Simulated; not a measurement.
# GaP, PBE: a self-consistent calculation at fixed positions

Program: an electronic-structure code (development build), plane waves with its own PAW datasets. The cell is a known structure type with other elements put in, then strained and with its atoms displaced. It was generated, and needn't be a real material.

## Input

Lengths are in Å, energies in eV and positions fractional. Keys for the starting density, mixing and convergence are left out.

```yaml
crystal:
  lattice:
    - [2.897139, 0.00869, -0.03706]
    - [0.00869, 3.021929, 0.063235]
    - [-0.03706, 0.063235, 3.04275]
  atoms:
    - { symbol: Ga, position: [0.002211, 0.99381, 0.010434] }
    - { symbol: P, position: [0.512167, 0.481901, 0.495128] }
kpoints:
  mp_grid: { grid: [6, 6, 6], shift: [0.5, 0.0, 0.5] }
magnetization:
  spin_polarized: false
scf:
  occupations: { method: fermi_dirac }
  lower_state_search: "off"
hamiltonian:
  pseudopotentials: { kind: paw }
  xc: pbe
basis:
  ecutwfc: 420
```

## Result

- Free energy: -4537.5846 eV per cell, -2268.7923 eV per atom (its zero depends on the PAW datasets)
- Energy extrapolated to zero smearing: -4537.5682 eV per cell
- Valence electrons: 18
- k-points at the start of the run: 108
- Spin: not polarised

Electrons near each atom are the smooth valence density's integral over a sphere (radii in Å: Ga 1.40, P 1.39). The spheres may overlap, only waves up to 11 Å⁻¹ are summed, and the values aren't ionic charges.

| Atom | Electrons |
|---|---|
| Ga 1 | 12.38 |
| P 2 | 4.79 |

Long-wave Fourier components of the smooth valence density, as its integral over the cell times exp(-iG·r), in electrons:

| h k l | d, Å | Re | Im |
|---|---|---|---|
| 0 0 1 | 3.040 | 7.29 | -0.66 |
| 0 1 0 | 3.020 | 7.32 | 0.15 |
| 1 0 0 | 2.896 | 7.25 | 0.01 |
| 0 1 1 | 2.189 | 7.99 | -0.11 |
| 1 0 -1 | 2.124 | 7.74 | 0.32 |
| 0 1 -1 | 2.099 | 7.58 | 0.78 |
| 1 1 0 | 2.097 | 7.63 | 0.20 |
| 1 -1 0 | 2.083 | 7.55 | -0.46 |
| 1 0 1 | 2.071 | 7.50 | -0.58 |
| 1 -1 -1 | 1.758 | 6.22 | 0.08 |
| 1 1 1 | 1.735 | 6.17 | -0.25 |
| 1 1 -1 | 1.718 | 6.11 | 0.55 |
| 1 -1 1 | 1.682 | 6.01 | -0.72 |
| 0 0 2 | 1.520 | 5.16 | -0.72 |

This state isn't known to be the ground state.
